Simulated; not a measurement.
# Bi2Rh2Ba, r2SCAN: a self-consistent calculation at fixed positions

Program: an electronic-structure code (development build), plane waves with its own PAW datasets. The cell is a known structure type with other elements put in, then strained and with its atoms displaced. It was generated, and needn't be a real material.

## Input

Lengths are in Å, energies in eV and positions fractional. Keys for the starting density, mixing and convergence are left out.

```yaml
crystal:
  lattice:
    - [2.220742, 4.004379, -0.024112]
    - [-2.478572, 4.153238, -0.171179]
    - [0.248743, -0.190703, 7.92202]
  atoms:
    - { symbol: Bi, position: [0.34727, 0.339131, 0.270512] }
    - { symbol: Bi, position: [0.673835, 0.659101, 0.729218] }
    - { symbol: Rh, position: [0.327368, 0.318918, 0.61883] }
    - { symbol: Rh, position: [0.657412, 0.676154, 0.355505] }
    - { symbol: Ba, position: [0.018879, 0.002572, 0.005067] }
kpoints:
  mp_grid: { grid: [5, 4, 3], shift: [0.0, 0.0, 0.5] }
magnetization:
  spin_polarized: false
scf:
  occupations: { method: fermi_dirac, width: 0.011 }
  lower_state_search: "off"
hamiltonian:
  pseudopotentials: { kind: paw }
  xc: r2scan
basis:
  ecutwfc: 500
```

## Result

- Free energy: -43617.8629 eV per cell, -8723.5726 eV per atom (its zero depends on the PAW datasets)
- Energy extrapolated to zero smearing: -43617.8615 eV per cell
- Valence electrons: 74
- k-points at the start of the run: 31
- Spin: not polarised

Electrons near each atom are the smooth valence density's integral over a sphere (radii in Å: Bi 1.40, Rh 1.40, Ba 1.40). The spheres may overlap, only waves up to 11 Å⁻¹ are summed, and the values aren't ionic charges.

| Atom | Electrons |
|---|---|
| Bi 1 | 12.96 |
| Bi 2 | 12.90 |
| Rh 3 | 16.01 |
| Rh 4 | 16.02 |
| Ba 5 | 7.39 |

Long-wave Fourier components of the smooth valence density, as its integral over the cell times exp(-iG·r), in electrons:

| h k l | d, Å | Re | Im |
|---|---|---|---|
| 0 0 1 | 7.904 | -16.7 | -2.00 |
| 0 1 0 | 4.172 | -17.3 | -0.31 |
| 1 1 0 | 4.069 | -18.4 | -1.11 |
| 1 0 0 | 3.958 | -18.5 | -0.54 |
| 0 0 2 | 3.952 | -16.7 | -0.74 |
| 0 1 -1 | 3.813 | 13.3 | 0.77 |
| 1 1 -1 | 3.686 | 13.3 | 0.06 |
| 1 0 1 | 3.581 | 13.5 | 3.36 |
| 0 1 1 | 3.578 | 13.3 | 1.96 |
| 1 1 1 | 3.554 | 16.1 | -2.61 |
| 1 0 -1 | 3.498 | 13.9 | -1.26 |
| 0 1 -2 | 2.986 | 27.9 | -2.71 |
| 1 1 -2 | 2.901 | -2.99 | 0.73 |
| 1 0 2 | 2.838 | -2.55 | -4.71 |

This state isn't known to be the ground state.
